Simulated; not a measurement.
# F6KAgCs2, HSE06: a self-consistent calculation at fixed positions

Program: an electronic-structure code (development build), plane waves with its own PAW datasets. The cell is strained, with displaced atoms. It was generated, and needn't be a real material.

## Input

Lengths are in Å, energies in eV and positions fractional. Keys for the starting density, mixing and convergence are left out.

```yaml
crystal:
  lattice:
    - [0.008874, 4.558582, 4.548218]
    - [4.581731, -0.037556, 4.594648]
    - [4.593855, 4.617136, -0.049679]
  atoms:
    - { symbol: F, position: [0.821425, 0.207047, 0.163029] }
    - { symbol: F, position: [0.261229, 0.747259, 0.199273] }
    - { symbol: F, position: [0.27748, 0.787245, 0.688146] }
    - { symbol: F, position: [0.864, 0.169487, 0.743355] }
    - { symbol: F, position: [0.190089, 0.249595, 0.801915] }
    - { symbol: F, position: [0.790528, 0.810463, 0.167658] }
    - { symbol: K, position: [0.5376, 0.50423, 0.458272] }
    - { symbol: Ag, position: [0.001238, 0.980956, 0.985295] }
    - { symbol: Cs, position: [0.235594, 0.242297, 0.267906] }
    - { symbol: Cs, position: [0.821253, 0.752862, 0.719153] }
kpoints:
  mp_grid: { grid: [2, 2, 2], shift: [0, 0, 0] }
magnetization:
  spin_polarized: false
scf:
  occupations: { method: fermi_dirac }
hamiltonian:
  pseudopotentials: { kind: paw }
  xc: hse06
basis:
  ecutwfc: 420
```

## Result

The hybrid ran on the mesh above. Its free energy and density were then corrected to a 4×4×4 mesh, by adding the change that a PBE run showed between the two meshes.

- Free energy: -25333.5765 eV per cell, -2533.3576 eV per atom (its zero depends on the PAW datasets)
- Valence electrons: 88
- k-points at the start of the run: 8
- Spin: not polarised

Electrons near each atom are the smooth valence density's integral over a sphere (radii in Å: F 0.96, K 1.40, Ag 1.40, Cs 1.40). The spheres may overlap, only waves up to 11 Å⁻¹ are summed, and the values aren't ionic charges.

| Atom | Electrons |
|---|---|
| F 1 | 6.83 |
| F 2 | 6.70 |
| F 3 | 6.74 |
| F 4 | 6.83 |
| F 5 | 6.67 |
| F 6 | 6.81 |
| K 7 | 7.90 |
| Ag 8 | 19.21 |
| Cs 9 | 6.70 |
| Cs 10 | 6.70 |

Long-wave Fourier components of the smooth valence density, as the integral over the cell of the density times exp(-iG·r), in electrons:

| h k l | d, Å | Re | Im |
|---|---|---|---|
| 0 0 1 | 5.352 | 15.4 | 0.92 |
| 0 1 0 | 5.334 | 18.1 | 2.58 |
| 1 1 1 | 5.276 | 13.3 | 3.89 |
| 1 0 0 | 5.263 | 21.9 | -1.17 |
| 1 0 1 | 4.606 | 25.5 | 9.38 |
| 1 1 0 | 4.596 | 25.7 | -2.38 |
| 0 1 1 | 4.583 | 23.8 | 2.77 |
| 0 1 -1 | 3.288 | 16.0 | -4.63 |
| 1 1 2 | 3.256 | 15.9 | -3.86 |
| 1 0 -1 | 3.246 | 16.9 | -3.18 |
| 1 2 1 | 3.244 | 14.4 | 7.23 |
| 1 -1 0 | 3.241 | 17.9 | 8.09 |
| 2 1 1 | 3.220 | 15.7 | 0.84 |
| 1 0 2 | 2.795 | 6.52 | 2.38 |

This state isn't known to be the ground state.
